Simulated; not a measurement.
# P2O7Au2, PBE with spin-orbit coupling: a self-consistent calculation at fixed positions

Program: an electronic-structure code (development build), plane waves with its own PAW datasets. The cell is a known structure type with other elements put in, at an estimated volume. It was generated, and needn't be a real material.

## Input

Lengths are in Å, energies in eV and positions fractional. Keys for the starting density, mixing and convergence are left out.

```yaml
crystal:
  lattice:
    - [3.524312, 4.190767, 0.0]
    - [3.524312, -4.190767, 0.0]
    - [1.526466, 0.0, -4.471164]
  atoms:
    - { symbol: P, position: [0.1998, 0.1998, 0.0883] }
    - { symbol: P, position: [0.8002, 0.8002, 0.9117] }
    - { symbol: O, position: [0.0, 0.0, 0.0] }
    - { symbol: O, position: [0.3568, 0.0502, 0.2708] }
    - { symbol: O, position: [0.9498, 0.6432, 0.7292] }
    - { symbol: O, position: [0.6432, 0.9498, 0.7292] }
    - { symbol: O, position: [0.0502, 0.3568, 0.2708] }
    - { symbol: O, position: [0.3759, 0.3759, 0.7839] }
    - { symbol: O, position: [0.6241, 0.6241, 0.2161] }
    - { symbol: Au, position: [0.3122, 0.6878, 0.5] }
    - { symbol: Au, position: [0.6878, 0.3122, 0.5] }
kpoints:
  mp_grid: { grid: [4, 4, 4], shift: [0.5, 0.5, 0.0] }
magnetization:
  noncollinear: true
  spin_orbit: true
scf:
  occupations: { method: fermi_dirac }
hamiltonian:
  pseudopotentials: { kind: paw_fr }
  xc: pbe
basis:
  ecutwfc: 420
```

## Result

- Free energy: -31851.6419 eV per cell, -2895.6038 eV per atom (its zero depends on the PAW datasets)
- Energy extrapolated to zero smearing: -31851.5697 eV per cell
- Valence electrons: 90
- k-points at the start of the run: 22
- Spin: spinor wavefunctions, with every site's spin moment under 0.01 μB

Electrons near each atom are the smooth valence density's integral over a sphere (radii in Å: P 1.39, O 0.95, Au 1.40). The spheres may overlap, only waves up to 11 Å⁻¹ are summed, and the values aren't ionic charges.

| Atom | Electrons |
|---|---|
| P 1 | 9.15 |
| P 2 | 9.15 |
| O 3 | 6.04 |
| O 4 | 5.89 |
| O 5 | 5.89 |
| O 6 | 5.89 |
| O 7 | 5.89 |
| O 8 | 5.91 |
| O 9 | 5.91 |
| Au 10 | 18.12 |
| Au 11 | 18.12 |

Long-wave Fourier components of the smooth valence density, as its integral over the cell times exp(-iG·r), in electrons:

| h k l | d, Å | Re | Im |
|---|---|---|---|
| 0 1 0 | 5.219 | -8.79 | 0.00 |
| 1 0 0 | 5.219 | -8.79 | 0.00 |
| 0 0 1 | 4.471 | -20.3 | 0.00 |
| 1 -1 0 | 4.191 | -7.18 | 0.00 |
| 0 1 1 | 3.920 | 8.44 | 0.00 |
| 1 0 1 | 3.920 | 8.44 | 0.00 |
| 1 1 0 | 3.335 | 11.2 | 0.00 |
| 1 1 1 | 3.218 | -40.4 | 0.00 |
| 1 -1 1 | 3.058 | 26.6 | 0.00 |
| 1 -1 -1 | 3.058 | 26.6 | 0.00 |
| 0 1 -1 | 3.037 | 17.7 | 0.00 |
| 1 0 -1 | 3.037 | 17.7 | 0.00 |
| 0 2 0 | 2.610 | -7.53 | 0.00 |
| 2 0 0 | 2.610 | -7.53 | 0.00 |

This state isn't known to be the ground state.
